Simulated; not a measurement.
# Te2As, a composed functional: a self-consistent calculation at fixed positions

Program: an electronic-structure code (development build), plane waves with its own PAW datasets. The cell is a known structure type with other elements put in, at an estimated volume. It was generated, and needn't be a real material.

## Input

Lengths are in Å, energies in eV and positions fractional. Keys for the starting density, mixing and convergence are left out.

```yaml
crystal:
  lattice:
    - [2.012513, 3.485773, 0.0]
    - [-2.012513, 3.485773, 0.0]
    - [0.0, 0.0, 5.522058]
  atoms:
    - { symbol: Te, position: [0.3333, 0.3334, 0.25] }
    - { symbol: Te, position: [0.6667, 0.6666, 0.75] }
    - { symbol: As, position: [0.0, 0.0, 0.0] }
kpoints:
  mp_grid: { grid: [5, 5, 3], shift: [0.0, 0.0, 0.5] }
magnetization:
  spin_polarized: false
scf:
  occupations: { method: fermi_dirac }
  lower_state_search: "off"
hamiltonian:
  pseudopotentials: { kind: paw }
  xc: { exchange: { slater: 0.76, pbe: 0.24 }, correlation: vwn5 }
basis:
  ecutwfc: 420
```

## Result

- Free energy: -18559.0552 eV per cell, -6186.3517 eV per atom (its zero depends on the PAW datasets)
- Energy extrapolated to zero smearing: -18559.0211 eV per cell
- Valence electrons: 47
- k-points at the start of the run: 24
- Spin: not polarised

Electrons near each atom are the smooth valence density's integral over a sphere (radii in Å: Te 1.40, As 1.40). The spheres may overlap, only waves up to 11 Å⁻¹ are summed, and the values aren't ionic charges.

| Atom | Electrons |
|---|---|
| Te 1 | 14.16 |
| Te 2 | 14.16 |
| As 3 | 14.15 |

Long-wave Fourier components of the smooth valence density, as its integral over the cell times exp(-iG·r), in electrons:

| h k l | d, Å | Re | Im |
|---|---|---|---|
| 0 0 1 | 5.522 | 13.0 | 0.00 |
| 0 1 0 | 3.486 | 0.37 | 0.00 |
| 1 0 0 | 3.486 | 0.38 | 0.00 |
| 1 1 0 | 3.486 | 0.38 | 0.00 |
| 0 1 1 | 2.948 | -6.10 | 0.00 |
| 0 1 -1 | 2.948 | 25.9 | 0.00 |
| 1 0 1 | 2.948 | -6.10 | 0.00 |
| 1 0 -1 | 2.948 | 25.9 | 0.00 |
| 1 1 1 | 2.948 | 25.9 | 0.00 |
| 1 1 -1 | 2.948 | -6.10 | 0.00 |
| 0 0 2 | 2.761 | -7.88 | 0.00 |
| 0 1 2 | 2.164 | 14.3 | 0.00 |
| 0 1 -2 | 2.164 | 14.4 | 0.00 |
| 1 0 2 | 2.164 | 14.3 | 0.00 |

This state isn't known to be the ground state.
